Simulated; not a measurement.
# HfIO3ErSi2Ir2, a composed functional: a self-consistent calculation at fixed positions

Program: an electronic-structure code (development build), plane waves with its own PAW datasets. The cell is a stack of two films. It was generated, and needn't be a real material.

## Input

Lengths are in Å, energies in eV and positions fractional. Keys for the starting density, mixing and convergence are left out.

```yaml
crystal:
  lattice:
    - [4.078042, 0.043674, -0.028194]
    - [-0.043674, -4.041976, -0.009051]
    - [-0.06548, 0.02102, 9.755342]
  atoms:
    - { symbol: Hf, position: [0.990988, 0.841842, 0.338232] }
    - { symbol: I, position: [0.51952, 0.339708, 0.110288] }
    - { symbol: O, position: [0.494246, 0.833047, 0.338157] }
    - { symbol: O, position: [0.01955, 0.83412, 0.105832] }
    - { symbol: O, position: [0.997199, 0.326318, 0.34178] }
    - { symbol: Er, position: [0.960706, 0.763931, 0.683543] }
    - { symbol: Si, position: [0.468503, 0.286624, 0.814779] }
    - { symbol: Si, position: [0.503967, 0.29369, 0.570032] }
    - { symbol: Ir, position: [0.447805, 0.780279, 0.945084] }
    - { symbol: Ir, position: [0.941534, 0.29592, 0.916701] }
kpoints:
  mp_grid: { grid: [5, 5, 2], shift: [0.5, 0.5, 0.5] }
magnetization:
  spin_polarized: false
scf:
  occupations: { method: fermi_dirac, width: 0.0229 }
  lower_state_search: "off"
hamiltonian:
  pseudopotentials: { kind: paw }
  xc: { exchange: { rpbe: 0.69, slater: 0.31 }, correlation: pbe }
basis:
  ecutwfc: 420
```

## Result

- Free energy: -61681.1200 eV per cell, -6168.1120 eV per atom (its zero depends on the PAW datasets)
- Energy extrapolated to zero smearing: -61681.0912 eV per cell
- Valence electrons: 125
- k-points at the start of the run: 25
- Spin: not polarised

Electrons near each atom are the smooth valence density's integral over a sphere (radii in Å: Hf 1.40, I 1.40, O 0.95, Er 1.40, Si 1.40, Ir 1.40). The spheres may overlap, only waves up to 11 Å⁻¹ are summed, and the values aren't ionic charges.

| Atom | Electrons |
|---|---|
| Hf 1 | 24.39 |
| I 2 | 15.20 |
| O 3 | 5.69 |
| O 4 | 5.48 |
| O 5 | 5.71 |
| Er 6 | 20.03 |
| Si 7 | 4.47 |
| Si 8 | 3.03 |
| Ir 9 | 16.23 |
| Ir 10 | 16.27 |

Long-wave Fourier components of the smooth valence density, as its integral over the cell times exp(-iG·r), in electrons:

| h k l | d, Å | Re | Im |
|---|---|---|---|
| 0 0 1 | 9.755 | 16.4 | -7.42 |
| 0 0 2 | 4.877 | -5.77 | 17.8 |
| 1 0 0 | 4.077 | 25.6 | 6.33 |
| 0 1 0 | 4.041 | 6.49 | 24.3 |
| 1 0 -1 | 3.780 | -19.2 | -3.43 |
| 1 0 1 | 3.744 | -24.8 | 0.28 |
| 0 1 -1 | 3.740 | -8.95 | -10.4 |
| 0 1 1 | 3.727 | -10.4 | -24.4 |
| 0 0 3 | 3.252 | 38.9 | -0.48 |
| 1 0 -2 | 3.149 | -22.7 | -16.5 |
| 0 1 -2 | 3.119 | -0.97 | -24.2 |
| 1 0 2 | 3.107 | -19.3 | 9.88 |
| 0 1 2 | 3.105 | -10.7 | -4.68 |
| 1 -1 0 | 2.902 | 6.10 | -17.9 |

This state isn't known to be the ground state.
